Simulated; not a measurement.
# PtK2Cl6, revPBE: a self-consistent calculation at fixed positions

Program: an electronic-structure code (development build), plane waves with its own PAW datasets. The cell is a known structure type with other elements put in, then strained and with its atoms displaced. It was generated, and needn't be a real material.

## Input

Lengths are in Å, energies in eV and positions fractional. Keys for the starting density, mixing and convergence are left out.

```yaml
crystal:
  lattice:
    - [-0.009695, 4.909085, 4.943582]
    - [4.89309, 0.011902, 4.921986]
    - [4.896847, 4.891245, 0.008145]
  atoms:
    - { symbol: Pt, position: [0.987403, 0.954645, 0.01753] }
    - { symbol: K, position: [0.217271, 0.265728, 0.271506] }
    - { symbol: K, position: [0.799919, 0.711397, 0.735504] }
    - { symbol: Cl, position: [0.784337, 0.218819, 0.244489] }
    - { symbol: Cl, position: [0.224178, 0.775389, 0.218266] }
    - { symbol: Cl, position: [0.249697, 0.794258, 0.746519] }
    - { symbol: Cl, position: [0.812235, 0.225117, 0.738818] }
    - { symbol: Cl, position: [0.222155, 0.229642, 0.775955] }
    - { symbol: Cl, position: [0.727737, 0.809071, 0.230631] }
kpoints:
  mp_grid: { grid: [3, 3, 3], shift: [0.5, 0.5, 0.0] }
magnetization:
  spin_polarized: false
scf:
  occupations: { method: gaussian, width: 0.0115 }
  lower_state_search: "off"
hamiltonian:
  pseudopotentials: { kind: paw }
  xc: revpbe
basis:
  ecutwfc: 420
```

## Result

- Free energy: -22115.9211 eV per cell, -2457.3246 eV per atom (its zero depends on the PAW datasets)
- Energy extrapolated to zero smearing: -22115.9211 eV per cell
- Valence electrons: 78
- k-points at the start of the run: 14
- Spin: not polarised

Electrons near each atom are the smooth valence density's integral over a sphere (radii in Å: Pt 1.40, K 1.40, Cl 1.28). The spheres may overlap, only waves up to 11 Å⁻¹ are summed, and the values aren't ionic charges.

| Atom | Electrons |
|---|---|
| Pt 1 | 17.68 |
| K 2 | 7.81 |
| K 3 | 7.80 |
| Cl 4 | 6.22 |
| Cl 5 | 6.40 |
| Cl 6 | 6.38 |
| Cl 7 | 6.33 |
| Cl 8 | 6.21 |
| Cl 9 | 6.57 |

Long-wave Fourier components of the smooth valence density, as the integral over the cell of the density times exp(-iG·r), in electrons:

| h k l | d, Å | Re | Im |
|---|---|---|---|
| 1 0 0 | 5.686 | 23.6 | 0.51 |
| 1 1 1 | 5.671 | 20.2 | 3.57 |
| 0 0 1 | 5.658 | 15.9 | -1.49 |
| 0 1 0 | 5.652 | 19.5 | 3.46 |
| 1 1 0 | 4.929 | 10.7 | 1.74 |
| 0 1 1 | 4.900 | 11.9 | 1.92 |
| 1 0 1 | 4.894 | 12.1 | 0.98 |
| 2 1 1 | 3.483 | 14.7 | 0.72 |
| 1 0 -1 | 3.480 | 13.7 | -0.39 |
| 1 2 1 | 3.470 | 14.1 | 9.21 |
| 1 -1 0 | 3.465 | 14.3 | -0.16 |
| 0 1 -1 | 3.462 | 14.5 | 7.07 |
| 1 1 2 | 3.461 | 15.0 | 0.89 |
| 2 1 0 | 2.976 | 6.78 | 3.63 |

This state isn't known to be the ground state.
